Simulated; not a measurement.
# Li4Y4O8, PBE: a self-consistent calculation at fixed positions

Program: an electronic-structure code (development build), plane waves with its own PAW datasets. The cell is strained, with displaced atoms. It was generated, and needn't be a real material.

## Input

Lengths are in Å, energies in eV and positions fractional. Keys for the starting density, mixing and convergence are left out.

```yaml
crystal:
  lattice:
    - [6.065953, -0.029309, -0.072512]
    - [-0.02962, 6.144662, -0.07675]
    - [-3.029747, -0.053201, 5.551775]
  atoms:
    - { symbol: Li, position: [0.250892, 0.60704, 0.999808] }
    - { symbol: Li, position: [0.751168, 0.146862, 0.472744] }
    - { symbol: Li, position: [0.759297, 0.368983, 0.004426] }
    - { symbol: Li, position: [0.26572, 0.891817, 0.531804] }
    - { symbol: "Y", position: [0.261501, 0.135731, 0.012499] }
    - { symbol: "Y", position: [0.776547, 0.642577, 0.496102] }
    - { symbol: "Y", position: [0.752905, 0.884651, 0.019952] }
    - { symbol: "Y", position: [0.234305, 0.3764, 0.495881] }
    - { symbol: O, position: [0.988724, 0.145169, 0.214159] }
    - { symbol: O, position: [0.997932, 0.635328, 0.293961] }
    - { symbol: O, position: [0.987396, 0.854821, 0.786165] }
    - { symbol: O, position: [0.954716, 0.334888, 0.680685] }
    - { symbol: O, position: [0.429103, 0.066694, 0.741044] }
    - { symbol: O, position: [0.553256, 0.578292, 0.725504] }
    - { symbol: O, position: [0.540733, 0.934887, 0.218652] }
    - { symbol: O, position: [0.480969, 0.40267, 0.240488] }
kpoints:
  mp_grid: { grid: [4, 3, 3], shift: [0.0, 0.0, 0.5] }
magnetization:
  spin_polarized: false
scf:
  occupations: { method: fermi_dirac }
  lower_state_search: "off"
hamiltonian:
  pseudopotentials: { kind: paw }
  xc: pbe
basis:
  ecutwfc: 420
```

## Result

- Free energy: -20777.1011 eV per cell, -1298.5688 eV per atom (its zero depends on the PAW datasets)
- Energy extrapolated to zero smearing: -20777.1011 eV per cell
- Valence electrons: 104
- k-points at the start of the run: 19
- Spin: not polarised

Electrons near each atom are the smooth valence density's integral over a sphere (radii in Å: Li 1.40, Y 1.40, O 0.95). The spheres may overlap, only waves up to 11 Å⁻¹ are summed, and the values aren't ionic charges.

| Atom | Electrons |
|---|---|
| Li 1 | 2.91 |
| Li 2 | 3.84 |
| Li 3 | 3.02 |
| Li 4 | 4.04 |
| Y 5 | 9.26 |
| Y 6 | 9.20 |
| Y 7 | 9.19 |
| Y 8 | 9.18 |
| O 9 | 5.75 |
| O 10 | 5.73 |
| O 11 | 5.70 |
| O 12 | 5.69 |
| O 13 | 5.73 |
| O 14 | 5.67 |
| O 15 | 5.77 |
| O 16 | 5.71 |

Long-wave Fourier components of the smooth valence density, as the integral over the cell of the density times exp(-iG·r), in electrons:

| h k l | d, Å | Re | Im |
|---|---|---|---|
| 0 1 0 | 6.143 | 1.48 | -2.10 |
| 0 0 1 | 5.514 | -1.18 | -2.23 |
| 1 0 -1 | 5.341 | -5.15 | -0.41 |
| 1 0 0 | 5.289 | 2.45 | 2.70 |
| 0 1 -1 | 4.155 | 20.1 | -0.37 |
| 0 1 1 | 4.053 | 15.8 | -0.11 |
| 1 -1 0 | 4.049 | 13.9 | -1.90 |
| 1 1 -1 | 4.037 | -4.75 | 0.28 |
| 1 -1 -1 | 4.024 | -2.04 | 0.26 |
| 1 1 0 | 3.968 | -16.9 | -0.33 |
| 1 0 -2 | 3.160 | 2.34 | -5.11 |
| 1 0 1 | 3.128 | -1.90 | -0.35 |
| 0 2 0 | 3.071 | 4.32 | 0.11 |
| 2 0 -1 | 3.033 | 3.23 | 0.69 |

This state isn't known to be the ground state.
